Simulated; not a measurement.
# Ba3MgTa2O9, PBE: a self-consistent calculation at fixed positions

Program: an electronic-structure code (development build), plane waves with its own PAW datasets. The cell matches entry 4000400 of the Crystallography Open Database, at 0.972 times its volume per atom.

## Input

Lengths are in Å, energies in eV and positions fractional. Keys for the starting density, mixing and convergence are left out.

```yaml
crystal:
  lattice:
    - [5.719737, 0.0, 0.0]
    - [-2.859863, 4.953437, 0.0]
    - [0.0, 0.0, 7.027276]
  atoms:
    - { symbol: Ba, position: [0.33333, 0.66667, 0.665] }
    - { symbol: Ba, position: [0.66667, 0.33333, 0.335] }
    - { symbol: Ba, position: [0.0, 0.0, 0.0] }
    - { symbol: Mg, position: [0.0, 0.0, 0.5] }
    - { symbol: Ta, position: [0.33333, 0.66667, 0.1776] }
    - { symbol: Ta, position: [0.66667, 0.33333, 0.8224] }
    - { symbol: O, position: [0.5, 0.0, 0.0] }
    - { symbol: O, position: [0.0, 0.5, 0.0] }
    - { symbol: O, position: [0.5, 0.5, 0.0] }
    - { symbol: O, position: [0.17082, 0.34164, 0.32515] }
    - { symbol: O, position: [0.65836, 0.82918, 0.32515] }
    - { symbol: O, position: [0.17082, 0.82918, 0.32515] }
    - { symbol: O, position: [0.34164, 0.17082, 0.67485] }
    - { symbol: O, position: [0.82918, 0.65836, 0.67485] }
    - { symbol: O, position: [0.82918, 0.17082, 0.67485] }
kpoints:
  mp_grid: { grid: [4, 4, 3], shift: [0.0, 0.0, 0.5] }
magnetization:
  spin_polarized: false
scf:
  occupations: { method: fermi_dirac, width: 0.0108 }
  lower_state_search: "off"
hamiltonian:
  pseudopotentials: { kind: paw }
  xc: pbe
total_charge: 1
basis:
  ecutwfc: 420
```

## Result

- Free energy: -44776.7756 eV per cell, -2985.1184 eV per atom (its zero depends on the PAW datasets)
- Energy extrapolated to zero smearing: -44776.7743 eV per cell
- Valence electrons: 119
- k-points at the start of the run: 9
- Spin: not polarised

Electrons near each atom are the smooth valence density's integral over a sphere (radii in Å: Ba 1.40, Mg 1.40, Ta 1.40, O 0.95). The spheres may overlap, only waves up to 11 Å⁻¹ are summed, and the values aren't ionic charges.

| Atom | Electrons |
|---|---|
| Ba 1 | 7.40 |
| Ba 2 | 7.40 |
| Ba 3 | 7.42 |
| Mg 4 | 9.60 |
| Ta 5 | 12.02 |
| Ta 6 | 12.02 |
| O 7 | 5.73 |
| O 8 | 5.73 |
| O 9 | 5.73 |
| O 10 | 5.73 |
| O 11 | 5.73 |
| O 12 | 5.73 |
| O 13 | 5.73 |
| O 14 | 5.73 |
| O 15 | 5.73 |

Long-wave Fourier components of the smooth valence density, as its integral over the cell times exp(-iG·r), in electrons:

| h k l | d, Å | Re | Im |
|---|---|---|---|
| 0 0 1 | 7.027 | 1.99 | 0.00 |
| 0 1 0 | 4.953 | -2.08 | 0.00 |
| 1 0 0 | 4.953 | -2.08 | 0.00 |
| 1 -1 0 | 4.953 | -2.08 | 0.00 |
| 0 1 1 | 4.049 | 2.97 | 0.00 |
| 0 1 -1 | 4.049 | -24.5 | 0.00 |
| 1 0 1 | 4.049 | -24.5 | 0.00 |
| 1 0 -1 | 4.049 | 2.97 | 0.00 |
| 1 -1 1 | 4.049 | 2.97 | 0.00 |
| 1 -1 -1 | 4.049 | -24.5 | 0.00 |
| 0 0 2 | 3.514 | -4.15 | 0.00 |
| 0 1 2 | 2.866 | 15.5 | 0.00 |
| 0 1 -2 | 2.866 | 2.37 | 0.00 |
| 1 0 2 | 2.866 | 2.37 | 0.00 |

This state isn't known to be the ground state.
